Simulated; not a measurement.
# Sc2Ce2Si2, r2SCAN: a self-consistent calculation at fixed positions

Program: an electronic-structure code (development build), plane waves with its own PAW datasets. The cell matches entry 9008356 of the Crystallography Open Database, at 1.038 times its volume per atom.

## Input

Lengths are in Å, energies in eV and positions fractional. Keys for the starting density, mixing and convergence are left out.

```yaml
crystal:
  lattice:
    - [-2.17409881, 2.17409881, 7.98772507]
    - [2.17409881, -2.17409881, 7.98772507]
    - [2.17409881, 2.17409881, -7.98772507]
  atoms:
    - { symbol: Sc, position: [0.5, 0.0, 0.5] }
    - { symbol: Sc, position: [0.0, 0.5, 0.5] }
    - { symbol: Ce, position: [0.326, 0.326, 0.0], spin: 1.0 }
    - { symbol: Ce, position: [0.674, 0.674, 0.0], spin: 1.0 }
    - { symbol: Si, position: [0.124, 0.124, 0.0] }
    - { symbol: Si, position: [0.876, 0.876, 0.0] }
kpoints:
  mp_grid: { grid: [4, 4, 6], shift: [0.0, 0.0, 0.0] }
magnetization:
  spin_polarized: true
scf:
  occupations: { method: gaussian, width: 0.0278 }
hamiltonian:
  pseudopotentials: { kind: paw }
  xc: r2scan
basis:
  ecutwfc: 500
```

## Result

- Free energy: -18742.6205 eV per cell, -3123.7701 eV per atom (its zero depends on the PAW datasets)
- Energy extrapolated to zero smearing: -18742.6199 eV per cell
- Valence electrons: 54
- k-points at the start of the run: 52 (the crystal's symmetry wasn't imposed)
- Spin: collinear
- Total spin moment of the cell: about 4.1 μB

Electrons near each atom are the smooth valence density's integral over a sphere (radii in Å: Sc 1.40, Ce 1.40, Si 1.40). The spheres may overlap, only waves up to 11 Å⁻¹ are summed, and the values aren't ionic charges. The spin moments are the program's own, from other spheres that don't overlap.

| Atom | Electrons | Spin moment, μB |
|---|---|---|
| Sc 1 | 9.50 | 0.29 |
| Sc 2 | 9.50 | 0.29 |
| Ce 3 | 9.29 | 1.20 |
| Ce 4 | 9.29 | 1.20 |
| Si 5 | 3.31 | -0.07 |
| Si 6 | 3.31 | -0.07 |

Long-wave Fourier components of the smooth valence density, as its integral over the cell times exp(-iG·r), in electrons:

| h k l | d, Å | Re | Im |
|---|---|---|---|
| 1 1 -1 | 7.988 | 8.20 | 0.00 |
| 0 1 0 | 4.196 | -3.42 | -0.01 |
| 0 1 -1 | 4.196 | -3.42 | -0.01 |
| 1 0 0 | 4.196 | -3.42 | 0.01 |
| 1 0 -1 | 4.196 | -3.42 | 0.01 |
| 2 2 -2 | 3.994 | 6.80 | 0.00 |
| 1 2 -1 | 3.368 | 8.60 | 0.00 |
| 1 2 -2 | 3.368 | 8.60 | 0.00 |
| 2 1 -1 | 3.368 | 8.60 | 0.00 |
| 2 1 -2 | 3.368 | 8.60 | 0.00 |
| 0 0 1 | 3.075 | -0.86 | 0.00 |
| 1 -1 0 | 3.075 | -0.85 | -0.01 |
| 1 1 0 | 2.869 | -16.8 | 0.00 |
| 0 2 -1 | 2.869 | -16.8 | -0.01 |

This state isn't known to be the ground state. An open f shell has many self-consistent states, and a run often ends in a higher one.
